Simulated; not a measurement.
# Cl6K2Pd, r2SCAN: a self-consistent calculation at fixed positions

Program: an electronic-structure code (development build), plane waves with its own PAW datasets. The cell is a slab in vacuum. It was generated, and needn't be a real material.

## Input

Lengths are in Å, energies in eV and positions fractional. Keys for the starting density, mixing and convergence are left out.

```yaml
crystal:
  lattice:
    - [6.728985, 0.0, 0.0]
    - [-0.015978, -9.698276, 0.0]
    - [0.0, 0.0, 18.74123241]
  atoms:
    - { symbol: Cl, position: [0.859609, 0.605088, 0.54581306] }
    - { symbol: Cl, position: [0.321986, 0.137615, 0.53107607] }
    - { symbol: Cl, position: [0.890499, 0.133881, 0.53069911] }
    - { symbol: Cl, position: [0.37339, 0.614348, 0.54645459] }
    - { symbol: Cl, position: [0.139041, 0.36665, 0.45354541] }
    - { symbol: Cl, position: [0.115329, 0.86773, 0.46089878] }
    - { symbol: K, position: [0.612004, 0.4056, 0.46202967] }
    - { symbol: K, position: [0.596182, 0.854041, 0.47226299] }
    - { symbol: Pd, position: [0.096113, 0.14628, 0.46513528] }
kpoints:
  mp_grid: { grid: [3, 2, 1], shift: [0.5, 0.0, 0.0] }
magnetization:
  spin_polarized: false
scf:
  occupations: { method: fermi_dirac }
  lower_state_search: "off"
hamiltonian:
  pseudopotentials: { kind: paw }
  xc: r2scan
efield:
  axis: 3
  dipole_correction: true
basis:
  ecutwfc: 500
```

## Result

- Free energy: -16575.7908 eV per cell, -1841.7545 eV per atom (its zero depends on the PAW datasets)
- Energy extrapolated to zero smearing: -16575.6738 eV per cell
- Valence electrons: 78
- k-points at the start of the run: 4
- Spin: not polarised

Electrons near each atom are the smooth valence density's integral over a sphere (radii in Å: Cl 1.28, K 1.40, Pd 1.40). The spheres may overlap, only waves up to 11 Å⁻¹ are summed, and the values aren't ionic charges.

| Atom | Electrons |
|---|---|
| Cl 1 | 6.05 |
| Cl 2 | 6.56 |
| Cl 3 | 6.87 |
| Cl 4 | 6.06 |
| Cl 5 | 6.28 |
| Cl 6 | 6.11 |
| K 7 | 7.81 |
| K 8 | 7.79 |
| Pd 9 | 18.37 |

Long-wave Fourier components of the smooth valence density, as its integral over the cell times exp(-iG·r), in electrons:

| h k l | d, Å | Re | Im |
|---|---|---|---|
| 0 0 1 | 18.741 | -74.5 | -4.24 |
| 0 1 0 | 9.698 | 6.78 | -12.8 |
| 0 0 2 | 9.371 | 64.9 | 8.09 |
| 0 1 1 | 8.613 | -10.5 | 9.78 |
| 0 1 -1 | 8.613 | -3.33 | 15.1 |
| 0 1 2 | 6.739 | 13.8 | -6.47 |
| 0 1 -2 | 6.739 | 0.68 | -16.2 |
| 1 0 0 | 6.729 | 11.7 | -10.2 |
| 1 0 1 | 6.333 | -13.4 | 7.11 |
| 1 0 -1 | 6.333 | -8.82 | 12.2 |
| 0 0 3 | 6.247 | -51.1 | -11.2 |
| 1 -1 0 | 5.533 | 19.9 | 5.28 |
| 1 1 0 | 5.524 | 1.36 | -20.7 |
| 1 0 2 | 5.466 | 13.5 | -3.50 |

This state isn't known to be the ground state.
